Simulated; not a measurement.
# Np2O4, PBE +U: a self-consistent calculation at fixed positions

Program: an electronic-structure code (development build), plane waves with its own PAW datasets. The cell is a known structure type with other elements put in, at an estimated volume. It was generated, and needn't be a real material.

## Input

Lengths are in Å, energies in eV and positions fractional. Keys for the starting density, mixing and convergence are left out.

```yaml
crystal:
  lattice:
    - [2.73812853, 2.73812853, 0.0]
    - [-2.73812853, 2.73812853, 0.0]
    - [0.0, 0.0, 5.47625706]
  atoms:
    - { symbol: Np, position: [0.0, 0.0, 0.0], spin: 3.0 }
    - { symbol: Np, position: [0.5, 0.5, 0.5], spin: 3.0 }
    - { symbol: O, position: [0.5, 0.0, 0.25] }
    - { symbol: O, position: [0.0, 0.5, 0.75] }
    - { symbol: O, position: [0.5, 0.0, 0.75] }
    - { symbol: O, position: [0.0, 0.5, 0.25] }
kpoints:
  mp_grid: { grid: [5, 5, 4], shift: [0.5, 0.5, 0.5] }
magnetization:
  spin_polarized: true
scf:
  occupations: { method: gaussian, width: 0.0165 }
hamiltonian:
  pseudopotentials: { kind: paw }
  xc: pbe
  hubbard:
    projectors: all-electron-ortho-atomic
    sites: [{ species: Np, l: f, u_eff: 2.93 }]
basis:
  ecutwfc: 420
```

## Result

- Free energy: -31405.3899 eV per cell, -5234.2316 eV per atom (its zero depends on the PAW datasets)
- Energy extrapolated to zero smearing: -31405.3899 eV per cell
- Valence electrons: 54
- k-points at the start of the run: 50 (the crystal's symmetry wasn't imposed)
- Spin: collinear
- Total spin moment of the cell: about 6.0 μB

Electrons near each atom are the smooth valence density's integral over a sphere (radii in Å: Np 1.40, O 0.95). The spheres may overlap, only waves up to 11 Å⁻¹ are summed, and the values aren't ionic charges. The spin moments are the program's own, from other spheres that don't overlap.

| Atom | Electrons | Spin moment, μB |
|---|---|---|
| Np 1 | 12.02 | 2.71 |
| Np 2 | 12.02 | 2.71 |
| O 3 | 5.73 | -0.03 |
| O 4 | 5.73 | -0.03 |
| O 5 | 5.73 | -0.03 |
| O 6 | 5.73 | -0.03 |

Long-wave Fourier components of the smooth valence density, as the integral over the cell of the density times exp(-iG·r), in electrons:

| h k l | d, Å | Re | Im |
|---|---|---|---|
| 1 0 1 | 3.162 | 14.0 | 0.00 |
| 1 0 -1 | 3.162 | 14.0 | 0.00 |
| 0 1 1 | 3.162 | 14.0 | 0.00 |
| 0 1 -1 | 3.162 | 14.0 | 0.00 |
| 1 -1 0 | 2.738 | -5.82 | 0.00 |
| 0 0 2 | 2.738 | -5.82 | 0.00 |
| 1 1 0 | 2.738 | -5.82 | 0.00 |
| 1 -1 2 | 1.936 | 16.8 | 0.00 |
| 1 -1 -2 | 1.936 | 16.8 | 0.00 |
| 2 0 0 | 1.936 | 16.8 | 0.00 |
| 0 2 0 | 1.936 | 16.8 | 0.00 |
| 1 1 2 | 1.936 | 16.8 | 0.00 |
| 1 1 -2 | 1.936 | 16.8 | 0.00 |
| 2 -1 1 | 1.651 | 2.83 | 0.00 |

This state isn't known to be the ground state. An open f shell has many self-consistent states, and a run often ends in a higher one.
